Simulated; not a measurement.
# Zn16Au8Cu8, r2SCAN: a self-consistent calculation at fixed positions

Program: an electronic-structure code (development build), plane waves with its own PAW datasets. The cell is strained, with displaced atoms. It was generated, and needn't be a real material.

## Input

Lengths are in Å, energies in eV and positions fractional. Keys for the starting density, mixing and convergence are left out.

```yaml
crystal:
  lattice:
    - [-3.096536, 3.206433, -6.052186]
    - [-6.097385, 3.110062, 2.930064]
    - [5.89109, 5.908651, -0.101117]
  atoms:
    - { symbol: Zn, position: [0.819527, 0.125255, 0.284041] }
    - { symbol: Zn, position: [0.824103, 0.11544, 0.775621] }
    - { symbol: Zn, position: [0.320836, 0.131177, 0.016] }
    - { symbol: Zn, position: [0.324798, 0.126716, 0.540085] }
    - { symbol: Zn, position: [0.05402, 0.63356, 0.391471] }
    - { symbol: Zn, position: [0.071246, 0.635698, 0.904245] }
    - { symbol: Zn, position: [0.547116, 0.637415, 0.678173] }
    - { symbol: Zn, position: [0.540728, 0.638406, 0.144823] }
    - { symbol: Zn, position: [0.421609, 0.361851, 0.838402] }
    - { symbol: Zn, position: [0.443405, 0.384378, 0.341153] }
    - { symbol: Zn, position: [0.936915, 0.361524, 0.080136] }
    - { symbol: Zn, position: [0.927288, 0.373452, 0.581666] }
    - { symbol: Zn, position: [0.71691, 0.871969, 0.458353] }
    - { symbol: Zn, position: [0.700441, 0.887489, 0.966058] }
    - { symbol: Zn, position: [0.180899, 0.885554, 0.236329] }
    - { symbol: Zn, position: [0.177848, 0.848691, 0.703768] }
    - { symbol: Au, position: [0.991171, 0.999641, 0.000999] }
    - { symbol: Au, position: [0.986002, 0.009046, 0.500889] }
    - { symbol: Au, position: [0.510308, 0.004269, 0.766864] }
    - { symbol: Au, position: [0.488023, 0.015594, 0.252901] }
    - { symbol: Au, position: [0.234749, 0.493573, 0.118747] }
    - { symbol: Au, position: [0.263634, 0.490775, 0.620819] }
    - { symbol: Au, position: [0.753559, 0.504891, 0.372326] }
    - { symbol: Au, position: [0.74799, 0.511302, 0.869707] }
    - { symbol: Cu, position: [0.63347, 0.234464, 0.55571] }
    - { symbol: Cu, position: [0.613462, 0.261011, 0.069617] }
    - { symbol: Cu, position: [0.127877, 0.23943, 0.311217] }
    - { symbol: Cu, position: [0.114472, 0.238081, 0.812419] }
    - { symbol: Cu, position: [0.874762, 0.752189, 0.185594] }
    - { symbol: Cu, position: [0.853023, 0.730374, 0.677786] }
    - { symbol: Cu, position: [0.375961, 0.733994, 0.936045] }
    - { symbol: Cu, position: [0.371334, 0.764726, 0.434955] }
kpoints:
  mp_grid: { grid: [3, 3, 3], shift: [0.0, 0.0, 0.0] }
magnetization:
  spin_polarized: false
scf:
  occupations: { method: fermi_dirac, width: 0.1496 }
  lower_state_search: "off"
hamiltonian:
  pseudopotentials: { kind: paw }
  xc: r2scan
basis:
  ecutwfc: 500
```

## Result

- Free energy: -211571.3653 eV per cell, -6611.6052 eV per atom (its zero depends on the PAW datasets)
- Energy extrapolated to zero smearing: -211571.0927 eV per cell
- Valence electrons: 496
- k-points at the start of the run: 14
- Spin: not polarised

Electrons near each atom are the smooth valence density's integral over a sphere (radii in Å: Zn 1.40, Au 1.40, Cu 1.40). The spheres may overlap, only waves up to 11 Å⁻¹ are summed, and the values aren't ionic charges.

| Atom | Electrons |
|---|---|
| Zn 1 | 11.67 |
| Zn 2 | 11.64 |
| Zn 3 | 11.72 |
| Zn 4 | 11.62 |
| Zn 5 | 11.57 |
| Zn 6 | 11.58 |
| Zn 7 | 11.61 |
| Zn 8 | 11.51 |
| Zn 9 | 11.68 |
| Zn 10 | 11.59 |
| Zn 11 | 11.61 |
| Zn 12 | 11.64 |
| Zn 13 | 11.63 |
| Zn 14 | 11.69 |
| Zn 15 | 11.56 |
| Zn 16 | 11.50 |
| Au 17 | 18.21 |
| Au 18 | 18.28 |
| Au 19 | 18.21 |
| Au 20 | 18.10 |
| Au 21 | 18.20 |
| Au 22 | 18.18 |
| Au 23 | 18.13 |
| Au 24 | 18.12 |
| Cu 25 | 18.70 |
| Cu 26 | 18.67 |
| Cu 27 | 18.64 |
| Cu 28 | 18.67 |
| Cu 29 | 18.73 |
| Cu 30 | 18.74 |
| Cu 31 | 18.71 |
| Cu 32 | 18.61 |

Long-wave Fourier components of the smooth valence density, as the integral over the cell of the density times exp(-iG·r), in electrons:

| h k l | d, Å | Re | Im |
|---|---|---|---|
| 0 0 1 | 7.965 | 0.26 | -0.20 |
| 1 0 0 | 7.341 | 1.90 | 3.29 |
| 0 1 0 | 6.967 | 3.79 | -1.60 |
| 0 1 -1 | 6.244 | -2.03 | 2.88 |
| 1 1 0 | 5.698 | 0.23 | 5.18 |
| 1 0 1 | 5.637 | -5.64 | -8.14 |
| 1 0 -1 | 5.188 | -1.15 | -0.33 |
| 1 1 -1 | 5.084 | -3.77 | 3.55 |
| 0 1 1 | 4.609 | -5.91 | -3.05 |
| 1 -1 0 | 4.588 | 6.15 | 2.58 |
| 1 -1 1 | 4.485 | -3.95 | 7.27 |
| 1 1 1 | 4.286 | 0.03 | 0.01 |
| 0 1 -2 | 4.009 | 3.41 | -9.51 |
| 0 0 2 | 3.983 | 0.12 | 6.97 |

This state isn't known to be the ground state.
